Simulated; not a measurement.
# Bi2O4Br2Sr2, r2SCAN: a self-consistent calculation at fixed positions

Program: an electronic-structure code (development build), plane waves with its own PAW datasets. The cell is strained, with displaced atoms. It was generated, and needn't be a real material.

## Input

Lengths are in Å, energies in eV and positions fractional. Keys for the starting density, mixing and convergence are left out.

```yaml
crystal:
  lattice:
    - [5.571084, -0.05614, -0.007825]
    - [2.847958, -6.23915, 0.03747]
    - [0.00766, 0.036438, -5.423171]
  atoms:
    - { symbol: Bi, position: [0.03312, 0.855858, 0.768012] }
    - { symbol: Bi, position: [0.917747, 0.175818, 0.252114] }
    - { symbol: O, position: [0.262331, 0.962106, 0.029841] }
    - { symbol: O, position: [0.736512, 0.003489, 0.519018] }
    - { symbol: O, position: [0.792547, 0.967431, 0.030528] }
    - { symbol: O, position: [0.243802, 0.02503, 0.502986] }
    - { symbol: Br, position: [0.720192, 0.494056, 0.732124] }
    - { symbol: Br, position: [0.251014, 0.495889, 0.25373] }
    - { symbol: Sr, position: [0.375326, 0.233142, 0.715861] }
    - { symbol: Sr, position: [0.610588, 0.775039, 0.29102] }
kpoints:
  mp_grid: { grid: [4, 3, 4], shift: [0.5, 0.5, 0.5] }
magnetization:
  spin_polarized: false
scf:
  occupations: { method: fermi_dirac }
  lower_state_search: "off"
hamiltonian:
  pseudopotentials: { kind: paw }
  xc: r2scan
basis:
  ecutwfc: 500
```

## Result

- Free energy: -39800.6129 eV per cell, -3980.0613 eV per atom (its zero depends on the PAW datasets)
- Energy extrapolated to zero smearing: -39800.6129 eV per cell
- Valence electrons: 88
- k-points at the start of the run: 24
- Spin: not polarised

Electrons near each atom are the smooth valence density's integral over a sphere (radii in Å: Bi 1.40, O 0.95, Br 1.40, Sr 1.40). The spheres may overlap, only waves up to 11 Å⁻¹ are summed, and the values aren't ionic charges.

| Atom | Electrons |
|---|---|
| Bi 1 | 13.23 |
| Bi 2 | 12.80 |
| O 3 | 5.71 |
| O 4 | 5.81 |
| O 5 | 5.87 |
| O 6 | 5.76 |
| Br 7 | 6.19 |
| Br 8 | 6.18 |
| Sr 9 | 8.25 |
| Sr 10 | 8.23 |

Long-wave Fourier components of the smooth valence density, as the integral over the cell of the density times exp(-iG·r), in electrons:

| h k l | d, Å | Re | Im |
|---|---|---|---|
| 0 1 0 | 6.210 | 26.4 | -0.18 |
| 0 0 1 | 5.423 | -3.27 | -1.37 |
| 1 1 0 | 5.121 | 8.52 | 1.00 |
| 1 0 0 | 5.045 | 10.1 | 2.35 |
| 0 1 -1 | 4.112 | 4.95 | 3.84 |
| 0 1 1 | 4.058 | -3.91 | 4.14 |
| 1 1 -1 | 3.728 | 16.0 | 1.44 |
| 1 1 1 | 3.718 | -6.53 | 1.23 |
| 1 0 1 | 3.709 | 10.1 | -0.48 |
| 1 0 -1 | 3.679 | -1.82 | -1.18 |
| 1 2 0 | 3.355 | 3.02 | 0.45 |
| 1 -1 0 | 3.291 | 10.7 | 0.93 |
| 0 2 0 | 3.105 | 7.30 | 4.66 |
| 1 2 -1 | 2.865 | 29.1 | 1.36 |

This state isn't known to be the ground state.
